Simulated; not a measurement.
# TbCu, a composed functional: a self-consistent calculation at fixed positions

Program: an electronic-structure code (development build), plane waves with its own PAW datasets. The cell is a known structure type with other elements put in, at an estimated volume. It was generated, and needn't be a real material.

## Input

Lengths are in Å, energies in eV and positions fractional. Keys for the starting density, mixing and convergence are left out.

```yaml
crystal:
  lattice:
    - [3.408583, 0.0, 0.0]
    - [0.0, 3.408583, 0.0]
    - [0.0, 0.0, 3.408583]
  atoms:
    - { symbol: Tb, position: [0.5, 0.5, 0.5] }
    - { symbol: Cu, position: [0.0, 0.0, 0.0] }
kpoints:
  mp_grid: { grid: [5, 5, 5], shift: [0.0, 0.0, 0.0] }
magnetization:
  spin_polarized: false
scf:
  occupations: { method: fermi_dirac, width: 0.0361 }
  lower_state_search: standard
hamiltonian:
  pseudopotentials: { kind: paw }
  xc: { exchange: r2scan, correlation: pbe }
basis:
  ecutwfc: 500
```

## Result

- Free energy: -16580.9715 eV per cell, -8290.4857 eV per atom (its zero depends on the PAW datasets)
- Energy extrapolated to zero smearing: -16580.9672 eV per cell
- Valence electrons: 38
- k-points at the start of the run: 63 (the crystal's symmetry wasn't imposed)
- Spin: not polarised

Electrons near each atom are the smooth valence density's integral over a sphere (radii in Å: Tb 1.40, Cu 1.40). The spheres may overlap, only waves up to 11 Å⁻¹ are summed, and the values aren't ionic charges.

| Atom | Electrons |
|---|---|
| Tb 1 | 16.76 |
| Cu 2 | 18.57 |

Long-wave Fourier components of the smooth valence density, as its integral over the cell times exp(-iG·r), in electrons:

| h k l | d, Å | Re | Im |
|---|---|---|---|
| 0 0 1 | 3.409 | 2.79 | 0.00 |
| 0 1 0 | 3.409 | 2.79 | 0.00 |
| 1 0 0 | 3.409 | 2.79 | 0.00 |
| 0 1 1 | 2.410 | 22.4 | 0.00 |
| 0 1 -1 | 2.410 | 22.4 | 0.00 |
| 1 0 1 | 2.410 | 22.4 | 0.00 |
| 1 0 -1 | 2.410 | 22.4 | 0.00 |
| 1 1 0 | 2.410 | 22.4 | 0.00 |
| 1 -1 0 | 2.410 | 22.4 | 0.00 |
| 1 1 1 | 1.968 | 3.57 | 0.00 |
| 1 1 -1 | 1.968 | 3.57 | 0.00 |
| 1 -1 1 | 1.968 | 3.57 | 0.00 |
| 1 -1 -1 | 1.968 | 3.57 | 0.00 |
| 0 0 2 | 1.704 | 15.8 | 0.00 |

This state isn't known to be the ground state.
